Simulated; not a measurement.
# ZnLa, r2SCAN: a self-consistent calculation at fixed positions

Program: an electronic-structure code (development build), plane waves with its own PAW datasets. The cell is a known structure type with other elements put in, then strained and with its atoms displaced. It was generated, and needn't be a real material.

## Input

Lengths are in Å, energies in eV and positions fractional. Keys for the starting density, mixing and convergence are left out.

```yaml
crystal:
  lattice:
    - [3.899874, -0.02265, 0.009455]
    - [-0.02265, 3.895745, -0.058412]
    - [0.009455, -0.058412, 3.870245]
  atoms:
    - { symbol: Zn, position: [0.974424, 0.076782, 0.984386] }
    - { symbol: La, position: [0.429649, 0.446594, 0.472306] }
kpoints:
  mp_grid: { grid: [5, 5, 5], shift: [0.5, 0.5, 0.0] }
magnetization:
  spin_polarized: false
scf:
  occupations: { method: gaussian, width: 0.0921 }
  lower_state_search: "off"
hamiltonian:
  pseudopotentials: { kind: paw }
  xc: r2scan
basis:
  ecutwfc: 500
```

## Result

- Free energy: -9590.6678 eV per cell, -4795.3339 eV per atom (its zero depends on the PAW datasets)
- Energy extrapolated to zero smearing: -9590.6620 eV per cell
- Valence electrons: 23
- k-points at the start of the run: 63
- Spin: not polarised

Electrons near each atom are the smooth valence density's integral over a sphere (radii in Å: Zn 1.40, La 1.40). The spheres may overlap, only waves up to 11 Å⁻¹ are summed, and the values aren't ionic charges.

| Atom | Electrons |
|---|---|
| Zn 1 | 11.19 |
| La 2 | 8.18 |

Long-wave Fourier components of the smooth valence density, as its integral over the cell times exp(-iG·r), in electrons:

| h k l | d, Å | Re | Im |
|---|---|---|---|
| 1 0 0 | 3.900 | 4.35 | -0.93 |
| 0 1 0 | 3.894 | 3.14 | -6.39 |
| 0 0 1 | 3.869 | 3.99 | -0.05 |
| 0 1 -1 | 2.787 | 10.1 | -3.89 |
| 1 -1 0 | 2.772 | 9.79 | 5.19 |
| 1 0 1 | 2.753 | 10.5 | 3.96 |
| 1 0 -1 | 2.740 | 11.2 | 1.38 |
| 1 1 0 | 2.740 | 9.91 | -0.24 |
| 0 1 1 | 2.704 | 10.2 | -1.41 |
| 1 -1 1 | 2.280 | 2.98 | 4.10 |
| 1 1 -1 | 2.255 | 4.50 | -4.09 |
| 1 -1 -1 | 2.227 | 3.76 | 3.71 |
| 1 1 1 | 2.217 | 5.43 | -3.25 |
| 2 0 0 | 1.950 | 6.74 | 2.96 |

This state isn't known to be the ground state.
